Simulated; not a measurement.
# Hg2Cs2Y2F6, r2SCAN: a self-consistent calculation at fixed positions

Program: an electronic-structure code (development build), plane waves with its own PAW datasets. The cell is a known structure type with other elements put in, at an estimated volume. It was generated, and needn't be a real material.

## Input

Lengths are in Å, energies in eV and positions fractional. Keys for the starting density, mixing and convergence are left out.

```yaml
crystal:
  lattice:
    - [3.880768, 0.0, 0.0]
    - [1.940384, -7.278392, 0.0]
    - [0.0, 0.0, -10.106759]
  atoms:
    - { symbol: Hg, position: [0.45284, 0.09432, 0.75] }
    - { symbol: Hg, position: [0.54716, 0.90568, 0.25] }
    - { symbol: Cs, position: [0.74367, 0.51266, 0.75] }
    - { symbol: Cs, position: [0.25633, 0.48734, 0.25] }
    - { symbol: "Y", position: [0.0, 0.0, 0.0] }
    - { symbol: "Y", position: [0.0, 0.0, 0.5] }
    - { symbol: F, position: [0.3784, 0.2432, 0.95839] }
    - { symbol: F, position: [0.6216, 0.7568, 0.45839] }
    - { symbol: F, position: [0.6216, 0.7568, 0.04161] }
    - { symbol: F, position: [0.3784, 0.2432, 0.54161] }
    - { symbol: F, position: [0.06009, 0.87982, 0.75] }
    - { symbol: F, position: [0.93991, 0.12018, 0.25] }
kpoints:
  mp_grid: { grid: [5, 3, 2], shift: [0.0, 0.5, 0.5] }
magnetization:
  spin_polarized: false
scf:
  occupations: { method: fermi_dirac, width: 0.1143 }
  lower_state_search: "off"
hamiltonian:
  pseudopotentials: { kind: paw }
  xc: r2scan
basis:
  ecutwfc: 500
```

## Result

- Free energy: -51614.3844 eV per cell, -4301.1987 eV per atom (its zero depends on the PAW datasets)
- Energy extrapolated to zero smearing: -51614.2517 eV per cell
- Valence electrons: 122
- k-points at the start of the run: 8
- Spin: not polarised

Electrons near each atom are the smooth valence density's integral over a sphere (radii in Å: Hg 1.40, Cs 1.40, Y 1.40, F 0.96). The spheres may overlap, only waves up to 11 Å⁻¹ are summed, and the values aren't ionic charges.

| Atom | Electrons |
|---|---|
| Hg 1 | 18.69 |
| Hg 2 | 18.69 |
| Cs 3 | 6.68 |
| Cs 4 | 6.68 |
| Y 5 | 8.63 |
| Y 6 | 8.63 |
| F 7 | 6.69 |
| F 8 | 6.69 |
| F 9 | 6.69 |
| F 10 | 6.69 |
| F 11 | 6.70 |
| F 12 | 6.70 |

Long-wave Fourier components of the smooth valence density, as its integral over the cell times exp(-iG·r), in electrons:

| h k l | d, Å | Re | Im |
|---|---|---|---|
| 0 1 0 | 7.278 | 45.8 | 0.00 |
| 0 1 1 | 5.906 | 16.4 | 0.00 |
| 0 1 -1 | 5.906 | -16.4 | 0.00 |
| 0 0 2 | 5.053 | -20.0 | 0.00 |
| 0 1 2 | 4.151 | -10.4 | 0.00 |
| 0 1 -2 | 4.151 | -10.4 | 0.00 |
| 1 0 0 | 3.750 | -22.0 | 0.00 |
| 1 1 0 | 3.750 | -22.0 | 0.00 |
| 0 2 0 | 3.639 | 8.25 | 0.00 |
| 1 0 1 | 3.516 | 8.90 | 0.00 |
| 1 0 -1 | 3.516 | -8.90 | 0.00 |
| 1 1 1 | 3.516 | -8.90 | 0.00 |
| 1 1 -1 | 3.516 | 8.90 | 0.00 |
| 0 2 1 | 3.424 | 15.8 | 0.00 |

This state isn't known to be the ground state.
